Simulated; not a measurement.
# Pd2Cd4, HSE06: a self-consistent calculation at fixed positions

Program: an electronic-structure code (development build), plane waves with its own PAW datasets. The cell is a known structure type with other elements put in, at an estimated volume. It was generated, and needn't be a real material.

## Input

Lengths are in Å, energies in eV and positions fractional. Keys for the starting density, mixing and convergence are left out.

```yaml
crystal:
  lattice:
    - [5.66340635, 0.0, 0.0]
    - [0.0, 5.73236907, 0.0]
    - [0.0, 0.0, 3.96093586]
  atoms:
    - { symbol: Pd, position: [0.0, 0.0, 0.0], spin: 1.0 }
    - { symbol: Pd, position: [0.5, 0.5, 0.5], spin: 1.0 }
    - { symbol: Cd, position: [0.267, 0.35, 0.0], spin: 0.0 }
    - { symbol: Cd, position: [0.733, 0.65, 0.0], spin: 0.0 }
    - { symbol: Cd, position: [0.767, 0.15, 0.5], spin: 0.0 }
    - { symbol: Cd, position: [0.233, 0.85, 0.5], spin: 0.0 }
kpoints:
  mp_grid: { grid: [2, 2, 3], shift: [0, 0, 0] }
magnetization:
  spin_polarized: true
scf:
  occupations: { method: fermi_dirac }
hamiltonian:
  pseudopotentials: { kind: paw }
  xc: hse06
basis:
  ecutwfc: 420
```

## Result

The hybrid ran on the mesh above. Its free energy and density were then corrected to a 3×3×5 mesh, by adding the change that a PBE run showed between the two meshes.

- Free energy: -46982.3204 eV per cell, -7830.3867 eV per atom (its zero depends on the PAW datasets)
- Valence electrons: 116
- k-points at the start of the run: 8
- Spin: collinear, with every site's spin moment under 0.01 μB

Electrons near each atom are the smooth valence density's integral over a sphere (radii in Å: Pd 1.40, Cd 1.40). The spheres may overlap, only waves up to 11 Å⁻¹ are summed, and the values aren't ionic charges.

| Atom | Electrons |
|---|---|
| Pd 1 | 17.69 |
| Pd 2 | 17.69 |
| Cd 3 | 18.88 |
| Cd 4 | 18.88 |
| Cd 5 | 18.88 |
| Cd 6 | 18.88 |

Long-wave Fourier components of the smooth valence density, as its integral over the cell times exp(-iG·r), in electrons:

| h k l | d, Å | Re | Im |
|---|---|---|---|
| 1 1 0 | 4.029 | 32.1 | 0.00 |
| 1 -1 0 | 4.029 | 32.1 | 0.00 |
| 0 1 1 | 3.259 | -8.38 | 0.00 |
| 0 1 -1 | 3.259 | -8.38 | 0.00 |
| 1 0 1 | 3.246 | 18.8 | 0.00 |
| 1 0 -1 | 3.246 | 18.8 | 0.00 |
| 0 2 0 | 2.866 | 6.33 | 0.00 |
| 2 0 0 | 2.832 | -28.2 | 0.00 |
| 1 1 1 | 2.825 | -41.5 | 0.00 |
| 1 1 -1 | 2.825 | -41.5 | 0.00 |
| 1 -1 1 | 2.825 | 41.5 | 0.00 |
| 1 -1 -1 | 2.825 | 41.5 | 0.00 |
| 1 2 0 | 2.557 | 45.0 | 0.00 |
| 1 -2 0 | 2.557 | -45.0 | 0.00 |

This state isn't known to be the ground state.
